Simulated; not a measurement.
# Yb2Co2SiC, PBE: a self-consistent calculation at fixed positions

Program: an electronic-structure code (development build), plane waves with its own PAW datasets. The cell is a known structure type with other elements put in, at an estimated volume. It was generated, and needn't be a real material.

## Input

Lengths are in Å, energies in eV and positions fractional. Keys for the starting density, mixing and convergence are left out.

```yaml
crystal:
  lattice:
    - [-1.92201715, 2.94438771, 4.30158969]
    - [3.8440353, 0.0, 0.0]
    - [1.92201715, 2.94438771, -4.30158969]
  atoms:
    - { symbol: Yb, position: [0.30941, 0.80941, 0.69059], spin: 1.0 }
    - { symbol: Yb, position: [0.69059, 0.19059, 0.30941], spin: 1.0 }
    - { symbol: Co, position: [0.7949, 0.5, 0.7949], spin: 3.0 }
    - { symbol: Co, position: [0.2051, 0.5, 0.2051], spin: 3.0 }
    - { symbol: Si, position: [0.0, 0.0, 0.0] }
    - { symbol: C, position: [0.5, 0.5, 0.5] }
kpoints:
  mp_grid: { grid: [4, 5, 4], shift: [0.5, 0.0, 0.5] }
magnetization:
  spin_polarized: true
scf:
  occupations: { method: gaussian, width: 0.1964 }
hamiltonian:
  pseudopotentials: { kind: paw }
  xc: pbe
basis:
  ecutwfc: 420
```

## Result

- Free energy: -38731.7499 eV per cell, -6455.2917 eV per atom (its zero depends on the PAW datasets)
- Energy extrapolated to zero smearing: -38731.6709 eV per cell
- Valence electrons: 90
- k-points at the start of the run: 26
- Spin: collinear
- Total spin moment of the cell: about 0.2 μB

Electrons near each atom are the smooth valence density's integral over a sphere (radii in Å: Yb 1.40, Co 1.39, Si 1.40, C 1.06). The spheres may overlap, only waves up to 11 Å⁻¹ are summed, and the values aren't ionic charges. The spin moments are the program's own, from other spheres that don't overlap.

| Atom | Electrons | Spin moment, μB |
|---|---|---|
| Yb 1 | 22.11 | 0.12 |
| Yb 2 | 22.11 | 0.12 |
| Co 3 | 17.54 | 0.00 |
| Co 4 | 17.54 | 0.00 |
| Si 5 | 3.70 | 0.00 |
| C 6 | 4.12 | 0.00 |

Long-wave Fourier components of the smooth valence density, as its integral over the cell times exp(-iG·r), in electrons:

| h k l | d, Å | Re | Im |
|---|---|---|---|
| 0 0 1 | 4.859 | -7.20 | 0.00 |
| 1 0 0 | 4.859 | -7.20 | 0.00 |
| 1 0 -1 | 4.302 | 6.02 | 0.00 |
| 0 1 0 | 3.510 | -15.3 | 0.00 |
| 1 -1 -1 | 3.510 | -15.3 | 0.00 |
| 0 1 1 | 3.219 | -37.7 | 0.00 |
| 1 -1 0 | 3.219 | -37.7 | 0.00 |
| 1 0 1 | 2.944 | 14.7 | 0.00 |
| 1 0 -2 | 2.578 | 31.9 | 0.00 |
| 2 0 -1 | 2.578 | 31.9 | 0.00 |
| 0 1 -1 | 2.577 | 18.0 | 0.00 |
| 1 1 0 | 2.577 | 18.0 | 0.00 |
| 1 -1 -2 | 2.577 | 18.0 | 0.00 |
| 2 -1 -1 | 2.577 | 18.0 | 0.00 |

This state isn't known to be the ground state.
